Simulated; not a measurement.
# Pt5NdBaCo2, a composed functional: a self-consistent calculation at fixed positions

Program: an electronic-structure code (development build), plane waves with its own PAW datasets. The cell is a known structure type with other elements put in, at an estimated volume. It was generated, and needn't be a real material.

## Input

Lengths are in Å, energies in eV and positions fractional. Keys for the starting density, mixing and convergence are left out.

```yaml
crystal:
  lattice:
    - [4.379198, 0.0, 0.0]
    - [0.0, 4.345472, 0.0]
    - [0.0, 0.0, 8.328301]
  atoms:
    - { symbol: Pt, position: [0.0, 0.0, 0.5] }
    - { symbol: Pt, position: [0.5, 0.0, 0.1971] }
    - { symbol: Pt, position: [0.5, 0.0, 0.8029] }
    - { symbol: Pt, position: [0.0, 0.5, 0.1982] }
    - { symbol: Pt, position: [0.0, 0.5, 0.8018] }
    - { symbol: Nd, position: [0.5, 0.5, 0.0] }
    - { symbol: Ba, position: [0.5, 0.5, 0.5] }
    - { symbol: Co, position: [0.0, 0.0, 0.2456] }
    - { symbol: Co, position: [0.0, 0.0, 0.7544] }
kpoints:
  mp_grid: { grid: [4, 4, 2], shift: [0.5, 0.5, 0.0] }
magnetization:
  spin_polarized: false
scf:
  occupations: { method: fermi_dirac }
  lower_state_search: "off"
hamiltonian:
  pseudopotentials: { kind: paw }
  xc: { exchange: { slater: 0.56, rpbe: 0.44 }, correlation: pbe }
basis:
  ecutwfc: 420
```

## Result

- Free energy: -84776.5909 eV per cell, -9419.6212 eV per atom (its zero depends on the PAW datasets)
- Energy extrapolated to zero smearing: -84776.3105 eV per cell
- Valence electrons: 148
- k-points at the start of the run: 8
- Spin: not polarised

Electrons near each atom are the smooth valence density's integral over a sphere (radii in Å: Pt 1.40, Nd 1.40, Ba 1.40, Co 1.39). The spheres may overlap, only waves up to 11 Å⁻¹ are summed, and the values aren't ionic charges.

| Atom | Electrons |
|---|---|
| Pt 1 | 17.46 |
| Pt 2 | 17.29 |
| Pt 3 | 17.29 |
| Pt 4 | 17.31 |
| Pt 5 | 17.31 |
| Nd 6 | 12.04 |
| Ba 7 | 7.50 |
| Co 8 | 18.32 |
| Co 9 | 18.32 |

Long-wave Fourier components of the smooth valence density, as its integral over the cell times exp(-iG·r), in electrons:

| h k l | d, Å | Re | Im |
|---|---|---|---|
| 0 0 1 | 8.328 | 9.75 | 0.00 |
| 1 0 0 | 4.379 | 27.9 | 0.00 |
| 0 1 0 | 4.346 | 27.9 | 0.00 |
| 0 0 2 | 4.164 | -43.5 | 0.00 |
| 1 0 1 | 3.876 | -16.1 | 0.00 |
| 1 0 -1 | 3.876 | -16.1 | 0.00 |
| 0 1 1 | 3.853 | -15.7 | 0.00 |
| 0 1 -1 | 3.853 | -15.7 | 0.00 |
| 1 1 0 | 3.085 | 2.44 | 0.00 |
| 1 -1 0 | 3.085 | 2.44 | 0.00 |
| 1 0 2 | 3.018 | -24.4 | 0.00 |
| 1 0 -2 | 3.018 | -24.4 | 0.00 |
| 0 1 2 | 3.007 | -24.0 | 0.00 |
| 0 1 -2 | 3.007 | -24.0 | 0.00 |

This state isn't known to be the ground state.
